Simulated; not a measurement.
# Ca, PBE: a self-consistent calculation at fixed positions

Program: an electronic-structure code (development build), plane waves with its own PAW datasets. The system is an isolated atom, molecule or cluster in a periodic box.

## Input

Lengths are in Å, energies in eV and positions fractional. Keys for the starting density, mixing and convergence are left out.

```yaml
crystal:
  lattice:
    - [7.846419, 0.0, 0.0]
    - [0.0, 7.967721, 0.0]
    - [0.0, 0.0, 8.995304]
  atoms:
    - { symbol: Ca, position: [0.089331, 0.98831, 0.532723] }
kpoints:
  mp_grid: { grid: [1, 1, 1], shift: [0.0, 0.0, 0.0] }
magnetization:
  spin_polarized: false
scf:
  occupations: { method: fermi_dirac }
  lower_state_search: "off"
hamiltonian:
  pseudopotentials: { kind: paw }
  xc: pbe
basis:
  ecutwfc: 420
```

## Result

- Free energy: -1815.1798 eV per cell, -1815.1798 eV per atom (its zero depends on the PAW datasets)
- Energy extrapolated to zero smearing: -1815.1792 eV per cell
- Valence electrons: 10
- k-points at the start of the run: 1
- Spin: not polarised

Electrons near each atom are the smooth valence density's integral over a sphere (radii in Å: Ca 1.40). The spheres may overlap, only waves up to 11 Å⁻¹ are summed, and the values aren't ionic charges.

| Atom | Electrons |
|---|---|
| Ca 1 | 8.18 |

Long-wave Fourier components of the smooth valence density, as its integral over the cell times exp(-iG·r), in electrons:

| h k l | d, Å | Re | Im |
|---|---|---|---|
| 0 0 1 | 8.995 | -8.78 | 1.83 |
| 0 1 0 | 7.968 | 8.67 | 0.64 |
| 1 0 0 | 7.846 | 7.33 | -4.60 |
| 0 1 1 | 5.964 | -7.92 | 1.05 |
| 0 1 -1 | 5.964 | -7.68 | -2.20 |
| 1 0 1 | 5.913 | -5.73 | 5.53 |
| 1 0 -1 | 5.913 | -7.47 | 2.77 |
| 1 1 0 | 5.591 | 6.87 | -3.65 |
| 1 -1 0 | 5.591 | 6.27 | -4.61 |
| 1 1 1 | 4.748 | -5.59 | 4.65 |
| 1 1 -1 | 4.748 | -6.99 | 2.03 |
| 1 -1 1 | 4.748 | -4.85 | 5.42 |
| 1 -1 -1 | 4.748 | -6.61 | 3.03 |
| 0 0 2 | 4.498 | 6.54 | -2.85 |

This state isn't known to be the ground state.
